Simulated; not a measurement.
# GdSb, a composed functional: a self-consistent calculation at fixed positions

Program: an electronic-structure code (development build), plane waves with its own PAW datasets. The cell is a known structure type with other elements put in, at an estimated volume. It was generated, and needn't be a real material.

## Input

Lengths are in Å, energies in eV and positions fractional. Keys for the starting density, mixing and convergence are left out.

```yaml
crystal:
  lattice:
    - [3.82883277, 0.0, 0.0]
    - [0.0, 3.82883277, 0.0]
    - [0.0, 0.0, 3.16126653]
  atoms:
    - { symbol: Gd, position: [0.0, 0.0, 0.0] }
    - { symbol: Sb, position: [0.5, 0.5, 0.5] }
kpoints:
  mp_grid: { grid: [5, 5, 6], shift: [0.0, 0.0, 0.0] }
magnetization:
  spin_polarized: false
scf:
  occupations: { method: gaussian, width: 0.049 }
  lower_state_search: "off"
hamiltonian:
  pseudopotentials: { kind: paw }
  xc: { exchange: { b88: 0.86, pbe: 0.14 }, correlation: pbesol }
basis:
  ecutwfc: 420
```

## Result

- Free energy: -15876.0449 eV per cell, -7938.0225 eV per atom (its zero depends on the PAW datasets)
- Energy extrapolated to zero smearing: -15876.0318 eV per cell
- Valence electrons: 33
- k-points at the start of the run: 24
- Spin: not polarised

Electrons near each atom are the smooth valence density's integral over a sphere (radii in Å: Gd 1.40, Sb 1.40). The spheres may overlap, only waves up to 11 Å⁻¹ are summed, and the values aren't ionic charges.

| Atom | Electrons |
|---|---|
| Gd 1 | 16.07 |
| Sb 2 | 13.34 |

Long-wave Fourier components of the smooth valence density, as the integral over the cell of the density times exp(-iG·r), in electrons:

| h k l | d, Å | Re | Im |
|---|---|---|---|
| 0 1 0 | 3.829 | 1.99 | 0.00 |
| 1 0 0 | 3.829 | 1.99 | 0.00 |
| 0 0 1 | 3.161 | 1.62 | 0.00 |
| 1 1 0 | 2.707 | 17.7 | 0.00 |
| 1 -1 0 | 2.707 | 17.7 | 0.00 |
| 0 1 1 | 2.438 | 15.9 | 0.00 |
| 0 1 -1 | 2.438 | 15.9 | 0.00 |
| 1 0 1 | 2.438 | 15.9 | 0.00 |
| 1 0 -1 | 2.438 | 15.9 | 0.00 |
| 1 1 1 | 2.056 | 0.92 | 0.00 |
| 1 1 -1 | 2.056 | 0.92 | 0.00 |
| 1 -1 1 | 2.056 | 0.92 | 0.00 |
| 1 -1 -1 | 2.056 | 0.92 | 0.00 |
| 0 2 0 | 1.914 | 11.6 | 0.00 |

A later search on this cell and these settings reached a state 37 meV per atom lower, so the state above isn't the ground state. Spin polarisation was switched off, and a magnetic state may lie much lower.
